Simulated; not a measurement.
# O6B2Gd2, a composed functional: a self-consistent calculation at fixed positions

Program: an electronic-structure code (development build), plane waves with its own PAW datasets. The cell is strained, with displaced atoms. It was generated, and needn't be a real material.

## Input

Lengths are in Å, energies in eV and positions fractional. Keys for the starting density, mixing and convergence are left out.

```yaml
crystal:
  lattice:
    - [2.081546, 3.620439, -0.010032]
    - [-2.033476, 3.592685, -0.018137]
    - [0.016922, -0.033954, 8.766025]
  atoms:
    - { symbol: O, position: [0.178746, 0.135421, 0.2453] }
    - { symbol: O, position: [0.829606, 0.30474, 0.758501] }
    - { symbol: O, position: [0.728911, 0.12547, 0.264312] }
    - { symbol: O, position: [0.890566, 0.841663, 0.745649] }
    - { symbol: O, position: [0.141619, 0.713668, 0.252948] }
    - { symbol: O, position: [0.265776, 0.835379, 0.745781] }
    - { symbol: B, position: [0.352436, 0.322609, 0.23947] }
    - { symbol: B, position: [0.664973, 0.654123, 0.745058] }
    - { symbol: Gd, position: [0.001192, 0.997716, 0.996161] }
    - { symbol: Gd, position: [0.018865, 0.986644, 0.49735] }
kpoints:
  mp_grid: { grid: [5, 5, 2], shift: [0.0, 0.5, 0.5] }
magnetization:
  spin_polarized: false
scf:
  occupations: { method: fermi_dirac }
  lower_state_search: "off"
hamiltonian:
  pseudopotentials: { kind: paw }
  xc: { exchange: slater, correlation: lda }
basis:
  ecutwfc: 420
```

## Result

- Free energy: -21864.8903 eV per cell, -2186.4890 eV per atom (its zero depends on the PAW datasets)
- Energy extrapolated to zero smearing: -21864.0017 eV per cell
- Valence electrons: 78
- k-points at the start of the run: 25
- Spin: not polarised

Electrons near each atom are the smooth valence density's integral over a sphere (radii in Å: O 0.95, B 1.15, Gd 1.40). The spheres may overlap, only waves up to 11 Å⁻¹ are summed, and the values aren't ionic charges.

| Atom | Electrons |
|---|---|
| O 1 | 5.91 |
| O 2 | 6.01 |
| O 3 | 5.85 |
| O 4 | 5.81 |
| O 5 | 5.82 |
| O 6 | 5.86 |
| B 7 | 5.69 |
| B 8 | 5.34 |
| Gd 9 | 15.88 |
| Gd 10 | 15.93 |

Long-wave Fourier components of the smooth valence density, as the integral over the cell of the density times exp(-iG·r), in electrons:

| h k l | d, Å | Re | Im |
|---|---|---|---|
| 0 0 1 | 8.766 | -0.36 | 0.11 |
| 0 0 2 | 4.383 | -8.50 | 1.57 |
| 1 1 0 | 3.606 | 33.5 | 0.99 |
| 1 0 0 | 3.595 | 32.4 | -2.20 |
| 0 1 0 | 3.554 | 31.3 | 2.15 |
| 1 1 -1 | 3.344 | -7.65 | -2.81 |
| 1 0 -1 | 3.326 | 8.31 | -0.32 |
| 1 1 1 | 3.326 | 7.00 | 2.43 |
| 1 0 1 | 3.325 | -8.01 | 2.15 |
| 0 1 -1 | 3.302 | 7.76 | 0.83 |
| 0 1 1 | 3.285 | -8.52 | -3.38 |
| 0 0 3 | 2.922 | 0.90 | 0.20 |
| 1 1 -2 | 2.796 | 12.3 | -3.08 |
| 1 0 -2 | 2.780 | 13.7 | -1.41 |

This state isn't known to be the ground state. Spin polarisation was switched off, and a magnetic state may lie much lower.
